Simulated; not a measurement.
# CaIn2Sb2, r2SCAN: a self-consistent calculation at fixed positions

Program: an electronic-structure code (development build), plane waves with its own PAW datasets. The cell is a known structure type with other elements put in, at an estimated volume. It was generated, and needn't be a real material.

## Input

Lengths are in Å, energies in eV and positions fractional. Keys for the starting density, mixing and convergence are left out.

```yaml
crystal:
  lattice:
    - [4.934291, 0.0, 0.0]
    - [-2.467145, 4.273223, 0.0]
    - [0.0, 0.0, 8.026164]
  atoms:
    - { symbol: Ca, position: [0.0, 0.0, 0.0] }
    - { symbol: In, position: [0.3333, 0.6667, 0.6315] }
    - { symbol: In, position: [0.6667, 0.3333, 0.3685] }
    - { symbol: Sb, position: [0.3333, 0.6667, 0.246] }
    - { symbol: Sb, position: [0.6667, 0.3333, 0.754] }
kpoints:
  mp_grid: { grid: [4, 4, 3], shift: [0.0, 0.0, 0.0] }
magnetization:
  spin_polarized: false
scf:
  occupations: { method: fermi_dirac, width: 0.0955 }
  lower_state_search: "off"
hamiltonian:
  pseudopotentials: { kind: paw }
  xc: r2scan
basis:
  ecutwfc: 500
```

## Result

- Free energy: -26045.5240 eV per cell, -5209.1048 eV per atom (its zero depends on the PAW datasets)
- Energy extrapolated to zero smearing: -26045.4903 eV per cell
- Valence electrons: 66
- k-points at the start of the run: 17
- Spin: not polarised

Electrons near each atom are the smooth valence density's integral over a sphere (radii in Å: Ca 1.40, In 1.40, Sb 1.40). The spheres may overlap, only waves up to 11 Å⁻¹ are summed, and the values aren't ionic charges.

| Atom | Electrons |
|---|---|
| Ca 1 | 8.25 |
| In 2 | 11.38 |
| In 3 | 11.38 |
| Sb 4 | 13.11 |
| Sb 5 | 13.11 |

Long-wave Fourier components of the smooth valence density, as its integral over the cell times exp(-iG·r), in electrons:

| h k l | d, Å | Re | Im |
|---|---|---|---|
| 0 0 1 | 8.026 | -6.51 | 0.00 |
| 0 1 0 | 4.273 | -13.9 | 0.00 |
| 1 0 0 | 4.273 | -13.9 | 0.00 |
| 1 -1 0 | 4.273 | -14.0 | 0.00 |
| 0 0 2 | 4.013 | -16.6 | 0.00 |
| 0 1 1 | 3.772 | 19.1 | 0.00 |
| 0 1 -1 | 3.772 | 5.47 | 0.00 |
| 1 0 1 | 3.772 | 5.47 | 0.00 |
| 1 0 -1 | 3.772 | 19.1 | 0.00 |
| 1 -1 1 | 3.772 | 19.1 | 0.00 |
| 1 -1 -1 | 3.772 | 5.48 | 0.00 |
| 0 1 2 | 2.925 | 28.2 | 0.00 |
| 0 1 -2 | 2.925 | 1.15 | 0.00 |
| 1 0 2 | 2.925 | 1.15 | 0.00 |

This state isn't known to be the ground state.
